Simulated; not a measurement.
# Ge2Br6Rb2, r2SCAN: a self-consistent calculation at fixed positions

Program: an electronic-structure code (development build), plane waves with its own PAW datasets. The cell is a known structure type with other elements put in, at an estimated volume. It was generated, and needn't be a real material.

## Input

Lengths are in Å, energies in eV and positions fractional. Keys for the starting density, mixing and convergence are left out.

```yaml
crystal:
  lattice:
    - [8.337668, 0.0, 0.0]
    - [0.0, 7.244836, 0.0]
    - [-1.703178, 0.0, 5.809365]
  atoms:
    - { symbol: Ge, position: [0.1205, 0.25, 0.0738] }
    - { symbol: Ge, position: [0.8795, 0.75, 0.9262] }
    - { symbol: Br, position: [0.1256, 0.25, 0.6761] }
    - { symbol: Br, position: [0.8744, 0.75, 0.3239] }
    - { symbol: Br, position: [0.3233, 0.0062, 0.1878] }
    - { symbol: Br, position: [0.6767, 0.5062, 0.8122] }
    - { symbol: Br, position: [0.6767, 0.9938, 0.8122] }
    - { symbol: Br, position: [0.3233, 0.4938, 0.1878] }
    - { symbol: Rb, position: [0.7057, 0.25, 0.3257] }
    - { symbol: Rb, position: [0.2943, 0.75, 0.6743] }
kpoints:
  mp_grid: { grid: [3, 3, 3], shift: [0.0, 0.0, 0.0] }
magnetization:
  spin_polarized: false
scf:
  occupations: { method: gaussian, width: 0.0423 }
  lower_state_search: "off"
hamiltonian:
  pseudopotentials: { kind: paw }
  xc: r2scan
basis:
  ecutwfc: 500
```

## Result

- Free energy: -31930.7657 eV per cell, -3193.0766 eV per atom (its zero depends on the PAW datasets)
- Energy extrapolated to zero smearing: -31930.7657 eV per cell
- Valence electrons: 88
- k-points at the start of the run: 10
- Spin: not polarised

Electrons near each atom are the smooth valence density's integral over a sphere (radii in Å: Ge 1.40, Br 1.40, Rb 1.40). The spheres may overlap, only waves up to 11 Å⁻¹ are summed, and the values aren't ionic charges.

| Atom | Electrons |
|---|---|
| Ge 1 | 12.80 |
| Ge 2 | 12.80 |
| Br 3 | 6.12 |
| Br 4 | 6.12 |
| Br 5 | 6.13 |
| Br 6 | 6.13 |
| Br 7 | 6.13 |
| Br 8 | 6.13 |
| Rb 9 | 7.45 |
| Rb 10 | 7.45 |

Long-wave Fourier components of the smooth valence density, as its integral over the cell times exp(-iG·r), in electrons:

| h k l | d, Å | Re | Im |
|---|---|---|---|
| 1 0 0 | 8.001 | 12.4 | 0.00 |
| 0 0 1 | 5.809 | 19.1 | 0.00 |
| 1 0 -1 | 5.493 | 17.3 | 0.00 |
| 1 1 0 | 5.370 | -12.0 | 0.00 |
| 1 -1 0 | 5.370 | 12.0 | 0.00 |
| 0 1 1 | 4.532 | -13.2 | 0.00 |
| 0 1 -1 | 4.532 | 13.2 | 0.00 |
| 1 1 -1 | 4.377 | -18.1 | 0.00 |
| 1 -1 -1 | 4.377 | 18.1 | 0.00 |
| 1 0 1 | 4.176 | 3.92 | 0.00 |
| 2 0 0 | 4.000 | -18.5 | 0.00 |
| 2 0 -1 | 3.837 | -3.12 | 0.00 |
| 0 2 0 | 3.622 | -23.6 | 0.00 |
| 1 1 1 | 3.618 | -14.3 | 0.00 |

This state isn't known to be the ground state.
